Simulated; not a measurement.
# PdIn2O8, PBE: a self-consistent calculation at fixed positions

Program: an electronic-structure code (development build), plane waves with its own PAW datasets. The cell is a crystal's, with a point defect. It was generated, and needn't be a real material.

## Input

Lengths are in Å, energies in eV and positions fractional. Keys for the starting density, mixing and convergence are left out.

```yaml
crystal:
  lattice:
    - [-0.010382, 5.417074, 0.025464]
    - [5.415967, -0.010382, -0.072995]
    - [2.78291, 2.675398, -5.892691]
  atoms:
    - { symbol: Pd, position: [0.626431, 0.872281, 0.255886] }
    - { symbol: In, position: [0.120035, 0.384216, 0.246071] }
    - { symbol: In, position: [0.878677, 0.632023, 0.742965] }
    - { symbol: O, position: [0.42811, 0.270077, 0.908191] }
    - { symbol: O, position: [0.778946, 0.654682, 0.406722] }
    - { symbol: O, position: [0.154746, 0.816161, 0.914534] }
    - { symbol: O, position: [0.312118, 0.91993, 0.414767] }
    - { symbol: O, position: [0.577948, 0.730559, 0.076948] }
    - { symbol: O, position: [0.234839, 0.341687, 0.574574] }
    - { symbol: O, position: [0.851545, 0.186705, 0.088018] }
    - { symbol: O, position: [0.691972, 0.080521, 0.577664] }
kpoints:
  mp_grid: { grid: [4, 4, 3], shift: [0.0, 0.5, 0.0] }
magnetization:
  spin_polarized: false
scf:
  occupations: { method: fermi_dirac }
  lower_state_search: "off"
hamiltonian:
  pseudopotentials: { kind: paw }
  xc: pbe
basis:
  ecutwfc: 420
```

## Result

- Free energy: -22681.7577 eV per cell, -2061.9780 eV per atom (its zero depends on the PAW datasets)
- Energy extrapolated to zero smearing: -22681.4697 eV per cell
- Valence electrons: 92
- k-points at the start of the run: 24
- Spin: not polarised

Electrons near each atom are the smooth valence density's integral over a sphere (radii in Å: Pd 1.40, In 1.40, O 0.95). The spheres may overlap, only waves up to 11 Å⁻¹ are summed, and the values aren't ionic charges.

| Atom | Electrons |
|---|---|
| Pd 1 | 19.04 |
| In 2 | 11.01 |
| In 3 | 10.95 |
| O 4 | 5.20 |
| O 5 | 5.66 |
| O 6 | 5.22 |
| O 7 | 5.59 |
| O 8 | 5.51 |
| O 9 | 5.21 |
| O 10 | 5.58 |
| O 11 | 5.23 |

Long-wave Fourier components of the smooth valence density, as its integral over the cell times exp(-iG·r), in electrons:

| h k l | d, Å | Re | Im |
|---|---|---|---|
| 0 0 1 | 5.867 | -0.97 | -15.7 |
| 0 1 1 | 4.968 | 2.95 | -9.48 |
| 1 0 0 | 4.936 | -1.55 | 10.5 |
| 1 0 1 | 4.901 | 3.63 | 8.85 |
| 0 1 0 | 4.866 | 2.34 | 11.0 |
| 1 -1 0 | 3.836 | -0.12 | 12.8 |
| 1 1 1 | 3.822 | -0.58 | 12.7 |
| 1 -1 -1 | 3.250 | -29.1 | -0.42 |
| 1 1 2 | 3.221 | 28.6 | -1.01 |
| 0 1 2 | 3.212 | -4.41 | -7.97 |
| 1 0 -1 | 3.185 | -4.28 | -7.94 |
| 1 1 0 | 3.185 | -28.5 | 0.64 |
| 1 -1 1 | 3.174 | 29.7 | 0.94 |
| 1 0 2 | 3.157 | 3.34 | -10.4 |

This state isn't known to be the ground state.
